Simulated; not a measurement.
# Mg4In3Ge, r2SCAN: a self-consistent calculation at fixed positions

Program: an electronic-structure code (development build), plane waves with its own PAW datasets. The cell is a crystal's, with a point defect. It was generated, and needn't be a real material.

## Input

Lengths are in Å, energies in eV and positions fractional. Keys for the starting density, mixing and convergence are left out.

```yaml
crystal:
  lattice:
    - [4.493761, -0.003258, 0.003337]
    - [-5.9e-05, 4.502161, 4.319777]
    - [0.006458, -4.495653, 4.31299]
  atoms:
    - { symbol: Mg, position: [0.0683, 0.526262, 0.034613] }
    - { symbol: Mg, position: [0.970141, 0.061537, 0.474517] }
    - { symbol: Mg, position: [0.541355, 0.224175, 0.232279] }
    - { symbol: Mg, position: [0.402182, 0.720121, 0.805592] }
    - { symbol: In, position: [0.058828, 0.000221, 0.971742] }
    - { symbol: In, position: [0.03203, 0.495329, 0.47497] }
    - { symbol: Ge, position: [0.531331, 0.702599, 0.277023] }
    - { symbol: In, position: [0.479574, 0.241344, 0.766132] }
kpoints:
  mp_grid: { grid: [4, 3, 3], shift: [0.0, 0.5, 0.5] }
magnetization:
  spin_polarized: false
scf:
  occupations: { method: fermi_dirac }
  lower_state_search: "off"
hamiltonian:
  pseudopotentials: { kind: paw }
  xc: r2scan
basis:
  ecutwfc: 500
```

## Result

- Free energy: -28842.6234 eV per cell, -3605.3279 eV per atom (its zero depends on the PAW datasets)
- Energy extrapolated to zero smearing: -28842.5698 eV per cell
- Valence electrons: 93
- k-points at the start of the run: 19
- Spin: not polarised

Electrons near each atom are the smooth valence density's integral over a sphere (radii in Å: Mg 1.40, In 1.40, Ge 1.40). The spheres may overlap, only waves up to 11 Å⁻¹ are summed, and the values aren't ionic charges.

| Atom | Electrons |
|---|---|
| Mg 1 | 9.01 |
| Mg 2 | 8.91 |
| Mg 3 | 8.91 |
| Mg 4 | 9.01 |
| In 5 | 11.59 |
| In 6 | 11.54 |
| Ge 7 | 12.78 |
| In 8 | 11.55 |

Long-wave Fourier components of the smooth valence density, as its integral over the cell times exp(-iG·r), in electrons:

| h k l | d, Å | Re | Im |
|---|---|---|---|
| 0 1 0 | 6.234 | -3.88 | -1.42 |
| 0 0 1 | 6.225 | 2.96 | -4.94 |
| 0 1 -1 | 4.499 | -0.53 | -1.24 |
| 1 0 0 | 4.494 | -1.34 | -9.14 |
| 0 1 1 | 4.316 | 8.94 | 8.55 |
| 1 0 1 | 3.647 | 6.04 | -7.19 |
| 1 1 0 | 3.646 | 6.51 | 1.44 |
| 1 -1 0 | 3.645 | -1.95 | 5.67 |
| 1 0 -1 | 3.640 | -12.3 | -8.32 |
| 1 -1 1 | 3.182 | 5.85 | -8.40 |
| 1 1 -1 | 3.177 | 8.24 | -1.69 |
| 0 2 0 | 3.117 | -1.95 | -18.2 |
| 1 1 1 | 3.115 | -0.65 | 7.25 |
| 0 0 2 | 3.112 | -1.38 | 12.3 |

This state isn't known to be the ground state.
